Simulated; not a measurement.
# Tl4Zr2O8, r2SCAN: a self-consistent calculation at fixed positions

Program: an electronic-structure code (development build), plane waves with its own PAW datasets. The cell is a known structure type with other elements put in, then strained and with its atoms displaced. It was generated, and needn't be a real material.

## Input

Lengths are in Å, energies in eV and positions fractional. Keys for the starting density, mixing and convergence are left out.

```yaml
crystal:
  lattice:
    - [3.365551, -0.00079, 0.022959]
    - [1.684085, -5.309403, 0.017133]
    - [-0.072346, 0.01075, -10.003394]
  atoms:
    - { symbol: Tl, position: [0.393346, 0.249945, 0.927506] }
    - { symbol: Tl, position: [0.622521, 0.699777, 0.408611] }
    - { symbol: Tl, position: [0.650893, 0.720999, 0.093505] }
    - { symbol: Tl, position: [0.364583, 0.271236, 0.572178] }
    - { symbol: Zr, position: [0.117536, 0.766196, 0.753799] }
    - { symbol: Zr, position: [0.834477, 0.265338, 0.264006] }
    - { symbol: O, position: [0.327609, 0.41555, 0.368868] }
    - { symbol: O, position: [0.6897, 0.558151, 0.888488] }
    - { symbol: O, position: [0.743862, 0.576617, 0.621287] }
    - { symbol: O, position: [0.300813, 0.434671, 0.143552] }
    - { symbol: O, position: [0.976331, 0.003228, 0.002296] }
    - { symbol: O, position: [0.99272, 0.993625, 0.515087] }
    - { symbol: O, position: [0.490323, 0.08845, 0.762067] }
    - { symbol: O, position: [0.533947, 0.910634, 0.252464] }
kpoints:
  mp_grid: { grid: [6, 4, 2], shift: [0.0, 0.0, 0.0] }
magnetization:
  spin_polarized: false
scf:
  occupations: { method: fermi_dirac, width: 0.0688 }
  lower_state_search: "off"
hamiltonian:
  pseudopotentials: { kind: paw }
  xc: r2scan
basis:
  ecutwfc: 500
```

## Result

- Free energy: -58765.7159 eV per cell, -4197.5511 eV per atom (its zero depends on the PAW datasets)
- Energy extrapolated to zero smearing: -58765.6640 eV per cell
- Valence electrons: 124
- k-points at the start of the run: 28
- Spin: not polarised

Electrons near each atom are the smooth valence density's integral over a sphere (radii in Å: Tl 1.40, Zr 1.40, O 0.95). The spheres may overlap, only waves up to 11 Å⁻¹ are summed, and the values aren't ionic charges.

| Atom | Electrons |
|---|---|
| Tl 1 | 11.73 |
| Tl 2 | 11.77 |
| Tl 3 | 11.70 |
| Tl 4 | 11.48 |
| Zr 5 | 9.74 |
| Zr 6 | 10.22 |
| O 7 | 5.87 |
| O 8 | 5.66 |
| O 9 | 5.67 |
| O 10 | 5.73 |
| O 11 | 5.65 |
| O 12 | 5.61 |
| O 13 | 5.84 |
| O 14 | 5.89 |

Long-wave Fourier components of the smooth valence density, as its integral over the cell times exp(-iG·r), in electrons:

| h k l | d, Å | Re | Im |
|---|---|---|---|
| 0 0 1 | 10.003 | -0.56 | -3.25 |
| 0 1 0 | 5.309 | -5.93 | -0.94 |
| 0 0 2 | 5.001 | 2.31 | 1.70 |
| 0 1 -1 | 4.694 | 1.40 | -4.27 |
| 0 1 1 | 4.685 | 3.28 | 5.58 |
| 0 1 -2 | 3.644 | -3.09 | -2.16 |
| 0 1 2 | 3.636 | 2.40 | -3.24 |
| 0 0 3 | 3.334 | 0.45 | 3.77 |
| 1 1 0 | 3.208 | -9.88 | 1.89 |
| 1 0 0 | 3.208 | -18.0 | 4.38 |
| 1 1 -1 | 3.068 | 9.16 | 1.44 |
| 1 0 -1 | 3.066 | -9.33 | -2.45 |
| 1 0 1 | 3.043 | 7.23 | 5.00 |
| 1 1 1 | 3.043 | -9.92 | 1.10 |

This state isn't known to be the ground state.
